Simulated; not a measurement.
# LaTe6Ba2Ru, PBEsol: a self-consistent calculation at fixed positions

Program: an electronic-structure code (development build), plane waves with its own PAW datasets. The cell is a known structure type with other elements put in, then strained and with its atoms displaced. It was generated, and needn't be a real material.

## Input

Lengths are in Å, energies in eV and positions fractional. Keys for the starting density, mixing and convergence are left out.

```yaml
crystal:
  lattice:
    - [3.803506, 3.767235, 5.484262]
    - [3.742703, -3.645529, 5.461381]
    - [7.560027, 0.064469, 0.033627]
  atoms:
    - { symbol: La, position: [0.511739, 0.505013, 0.993144] }
    - { symbol: Te, position: [0.192871, 0.751627, 0.296907] }
    - { symbol: Te, position: [0.774025, 0.259549, 0.709173] }
    - { symbol: Te, position: [0.782814, 0.23747, 0.232781] }
    - { symbol: Te, position: [0.209622, 0.751484, 0.743653] }
    - { symbol: Ba, position: [0.792382, 0.708376, 0.240822] }
    - { symbol: Ba, position: [0.244363, 0.273771, 0.728888] }
    - { symbol: Ru, position: [0.994841, 0.007125, 0.486976] }
    - { symbol: Te, position: [0.257429, 0.201657, 0.278582] }
    - { symbol: Te, position: [0.720265, 0.839741, 0.716897] }
kpoints:
  mp_grid: { grid: [3, 3, 3], shift: [0.5, 0.5, 0.5] }
magnetization:
  spin_polarized: false
scf:
  occupations: { method: fermi_dirac }
  lower_state_search: "off"
hamiltonian:
  pseudopotentials: { kind: paw }
  xc: pbesol
basis:
  ecutwfc: 420
```

## Result

- Free energy: -65119.0904 eV per cell, -6511.9090 eV per atom (its zero depends on the PAW datasets)
- Energy extrapolated to zero smearing: -65118.9217 eV per cell
- Valence electrons: 143
- k-points at the start of the run: 14
- Spin: not polarised

Electrons near each atom are the smooth valence density's integral over a sphere (radii in Å: La 1.40, Te 1.40, Ba 1.40, Ru 1.40). The spheres may overlap, only waves up to 11 Å⁻¹ are summed, and the values aren't ionic charges.

| Atom | Electrons |
|---|---|
| La 1 | 8.51 |
| Te 2 | 14.37 |
| Te 3 | 14.30 |
| Te 4 | 14.33 |
| Te 5 | 14.25 |
| Ba 6 | 7.33 |
| Ba 7 | 7.34 |
| Ru 8 | 15.90 |
| Te 9 | 14.23 |
| Te 10 | 14.29 |

Long-wave Fourier components of the smooth valence density, as its integral over the cell times exp(-iG·r), in electrons:

| h k l | d, Å | Re | Im |
|---|---|---|---|
| 1 1 1 | 6.223 | -13.3 | -1.89 |
| 0 0 1 | 6.205 | -18.1 | -0.69 |
| 1 0 0 | 6.155 | 17.9 | 1.45 |
| 0 1 0 | 6.108 | 14.6 | -1.98 |
| 1 1 0 | 5.456 | 34.2 | 4.65 |
| 1 0 1 | 5.337 | -33.6 | -3.39 |
| 0 1 1 | 5.249 | -34.1 | 0.13 |
| 2 1 1 | 3.831 | -5.09 | 0.89 |
| 0 1 -1 | 3.800 | -7.39 | -0.92 |
| 1 0 -1 | 3.789 | -6.50 | 8.01 |
| 1 1 2 | 3.780 | 5.45 | -3.04 |
| 1 2 1 | 3.776 | -7.23 | -7.33 |
| 1 -1 0 | 3.706 | 1.19 | 0.07 |
| 2 2 1 | 3.281 | 2.28 | -2.89 |

This state isn't known to be the ground state.
